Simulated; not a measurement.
# SbPb, r2SCAN: a self-consistent calculation at fixed positions

Program: an electronic-structure code (development build), plane waves with its own PAW datasets. The system is an isolated atom, molecule or cluster in a periodic box.

## Input

Lengths are in Å, energies in eV and positions fractional. Keys for the starting density, mixing and convergence are left out.

```yaml
crystal:
  lattice:
    - [9.792707, 0.0, 0.0]
    - [0.0, 8.993046, 0.0]
    - [0.0, 0.0, 9.299379]
  atoms:
    - { symbol: Sb, position: [0.393614693, 0.44351685, 0.596783646], spin: 1.0 }
    - { symbol: Pb, position: [0.606385307, 0.55648315, 0.403216354] }
kpoints:
  mp_grid: { grid: [1, 1, 1], shift: [0.0, 0.0, 0.0] }
magnetization:
  spin_polarized: true
scf:
  occupations: { method: gaussian, width: 0.0149 }
hamiltonian:
  pseudopotentials: { kind: paw }
  xc: r2scan
basis:
  ecutwfc: 500
```

## Result

- Free energy: -18416.6754 eV per cell, -9208.3377 eV per atom (its zero depends on the PAW datasets)
- Energy extrapolated to zero smearing: -18416.6754 eV per cell
- Valence electrons: 29
- k-points at the start of the run: 1
- Spin: collinear
- Total spin moment of the cell: about 1.0 μB

Electrons near each atom are the smooth valence density's integral over a sphere (radii in Å: Sb 1.40, Pb 1.40). The spheres may overlap, only waves up to 11 Å⁻¹ are summed, and the values aren't ionic charges. The spin moments are the program's own, from other spheres that don't overlap.

| Atom | Electrons | Spin moment, μB |
|---|---|---|
| Sb 1 | 12.91 | 0.60 |
| Pb 2 | 11.88 | -0.14 |

Long-wave Fourier components of the smooth valence density, as its integral over the cell times exp(-iG·r), in electrons:

| h k l | d, Å | Re | Im |
|---|---|---|---|
| 1 0 0 | 9.793 | -21.3 | -0.84 |
| 0 0 1 | 9.299 | -22.1 | 0.75 |
| 0 1 0 | 8.993 | -25.1 | -0.46 |
| 1 0 1 | 6.743 | 25.3 | 0.07 |
| 1 0 -1 | 6.743 | 7.38 | 1.32 |
| 1 1 0 | 6.624 | 13.2 | 1.11 |
| 1 -1 0 | 6.624 | 23.8 | 0.41 |
| 0 1 1 | 6.465 | 24.3 | -0.30 |
| 0 1 -1 | 6.465 | 14.2 | 1.11 |
| 1 1 1 | 5.395 | -21.8 | -0.46 |
| 1 1 -1 | 5.395 | 1.31 | -1.41 |
| 1 -1 1 | 5.395 | -22.4 | 0.38 |
| 1 -1 -1 | 5.395 | -14.2 | -1.02 |
| 2 0 0 | 4.896 | 5.23 | 1.29 |

This state isn't known to be the ground state.
